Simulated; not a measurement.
# LaRu2Si2, r2SCAN: a self-consistent calculation at fixed positions

Program: an electronic-structure code (development build), plane waves with its own PAW datasets. The cell is a known structure type with other elements put in, at an estimated volume. It was generated, and needn't be a real material.

## Input

Lengths are in Å, energies in eV and positions fractional. Keys for the starting density, mixing and convergence are left out.

```yaml
crystal:
  lattice:
    - [0.0, 4.231126, 0.0]
    - [4.231126, 0.0, 0.0]
    - [2.115563, 2.115563, -4.925631]
  atoms:
    - { symbol: La, position: [0.0, 0.0, 0.0] }
    - { symbol: Ru, position: [0.75, 0.25, 0.5] }
    - { symbol: Ru, position: [0.25, 0.75, 0.5] }
    - { symbol: Si, position: [0.371, 0.371, 0.258] }
    - { symbol: Si, position: [0.629, 0.629, 0.742] }
kpoints:
  mp_grid: { grid: [5, 5, 4], shift: [0.5, 0.5, 0.5] }
magnetization:
  spin_polarized: false
scf:
  occupations: { method: gaussian, width: 0.015 }
  lower_state_search: "off"
hamiltonian:
  pseudopotentials: { kind: paw }
  xc: r2scan
basis:
  ecutwfc: 500
```

## Result

- Free energy: -19328.7703 eV per cell, -3865.7541 eV per atom (its zero depends on the PAW datasets)
- Energy extrapolated to zero smearing: -19328.7700 eV per cell
- Valence electrons: 51
- k-points at the start of the run: 30
- Spin: not polarised

Electrons near each atom are the smooth valence density's integral over a sphere (radii in Å: La 1.40, Ru 1.40, Si 1.40). The spheres may overlap, only waves up to 11 Å⁻¹ are summed, and the values aren't ionic charges.

| Atom | Electrons |
|---|---|
| La 1 | 8.23 |
| Ru 2 | 15.39 |
| Ru 3 | 15.39 |
| Si 4 | 3.84 |
| Si 5 | 3.84 |

Long-wave Fourier components of the smooth valence density, as its integral over the cell times exp(-iG·r), in electrons:

| h k l | d, Å | Re | Im |
|---|---|---|---|
| 0 0 1 | 4.926 | -19.4 | 0.00 |
| 0 1 0 | 3.888 | 3.17 | 0.00 |
| 0 1 1 | 3.888 | 3.16 | 0.00 |
| 1 0 0 | 3.888 | 3.17 | 0.00 |
| 1 0 1 | 3.888 | 3.16 | 0.00 |
| 1 1 1 | 2.992 | -13.2 | 0.00 |
| 1 -1 0 | 2.992 | -13.2 | 0.00 |
| 0 1 2 | 2.594 | 3.98 | 0.00 |
| 0 1 -1 | 2.594 | 3.98 | 0.00 |
| 1 0 2 | 2.594 | 3.98 | 0.00 |
| 1 0 -1 | 2.594 | 3.98 | 0.00 |
| 1 1 0 | 2.557 | 19.2 | 0.00 |
| 1 1 2 | 2.557 | 19.2 | 0.00 |
| 1 -1 1 | 2.557 | 19.2 | 0.00 |

This state isn't known to be the ground state.
